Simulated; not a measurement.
# F10Ag2B2, PBE: a self-consistent calculation at fixed positions

Program: an electronic-structure code (development build), plane waves with its own PAW datasets. The cell is disordered. It was generated, and needn't be a real material.

## Input

Lengths are in Å, energies in eV and positions fractional. Keys for the starting density, mixing and convergence are left out.

```yaml
crystal:
  lattice:
    - [6.939841, -0.267869, -0.418846]
    - [-0.391602, 5.519779, 1.157354]
    - [-0.227277, 1.235386, 5.532199]
  atoms:
    - { symbol: F, position: [0.921174, 0.775013, 0.762801] }
    - { symbol: F, position: [0.256338, 0.18363, 0.919204] }
    - { symbol: F, position: [0.099108, 0.980213, 0.382593] }
    - { symbol: F, position: [0.221853, 0.842, 0.790123] }
    - { symbol: F, position: [0.416757, 0.961981, 0.502663] }
    - { symbol: F, position: [0.231969, 0.511953, 0.13861] }
    - { symbol: F, position: [0.366064, 0.566886, 0.735845] }
    - { symbol: F, position: [0.607688, 0.751515, 0.858082] }
    - { symbol: F, position: [0.287373, 0.834039, 0.226495] }
    - { symbol: F, position: [0.423422, 0.25186, 0.625351] }
    - { symbol: Ag, position: [0.662004, 0.688053, 0.379665] }
    - { symbol: Ag, position: [0.864423, 0.192957, 0.885531] }
    - { symbol: B, position: [0.527854, 0.309536, 0.133332] }
    - { symbol: B, position: [0.947477, 0.339612, 0.337195] }
kpoints:
  mp_grid: { grid: [3, 4, 4], shift: [0.5, 0.0, 0.0] }
magnetization:
  spin_polarized: false
scf:
  occupations: { method: fermi_dirac }
  lower_state_search: "off"
hamiltonian:
  pseudopotentials: { kind: paw }
  xc: pbe
basis:
  ecutwfc: 420
```

## Result

- Free energy: -23540.1703 eV per cell, -1681.4407 eV per atom (its zero depends on the PAW datasets)
- Energy extrapolated to zero smearing: -23539.9210 eV per cell
- Valence electrons: 114
- k-points at the start of the run: 26
- Spin: not polarised

Electrons near each atom are the smooth valence density's integral over a sphere (radii in Å: F 0.96, Ag 1.40, B 1.15). The spheres may overlap, only waves up to 11 Å⁻¹ are summed, and the values aren't ionic charges.

| Atom | Electrons |
|---|---|
| F 1 | 6.45 |
| F 2 | 6.42 |
| F 3 | 6.45 |
| F 4 | 6.35 |
| F 5 | 6.42 |
| F 6 | 6.44 |
| F 7 | 6.41 |
| F 8 | 6.48 |
| F 9 | 6.39 |
| F 10 | 6.43 |
| Ag 11 | 17.61 |
| Ag 12 | 17.60 |
| B 13 | 1.72 |
| B 14 | 1.75 |

Long-wave Fourier components of the smooth valence density, as its integral over the cell times exp(-iG·r), in electrons:

| h k l | d, Å | Re | Im |
|---|---|---|---|
| 1 0 0 | 6.894 | -7.70 | -5.46 |
| 0 0 1 | 5.151 | 1.24 | 12.6 |
| 0 1 0 | 5.126 | 8.40 | 13.2 |
| 0 1 1 | 4.720 | 9.71 | -11.4 |
| 1 -1 0 | 4.286 | 11.9 | 6.98 |
| 1 0 -1 | 4.259 | 16.3 | -5.70 |
| 1 -1 -1 | 4.165 | -7.43 | 19.1 |
| 1 0 1 | 4.006 | 13.1 | 2.13 |
| 1 1 0 | 3.960 | 7.45 | -18.1 |
| 1 1 1 | 3.672 | 1.91 | 14.2 |
| 2 0 0 | 3.447 | -15.8 | 10.4 |
| 0 1 -1 | 3.063 | -12.0 | -19.1 |
| 2 -1 -1 | 2.981 | -20.4 | 2.67 |
| 2 -1 0 | 2.976 | -20.5 | 12.4 |

This state isn't known to be the ground state.
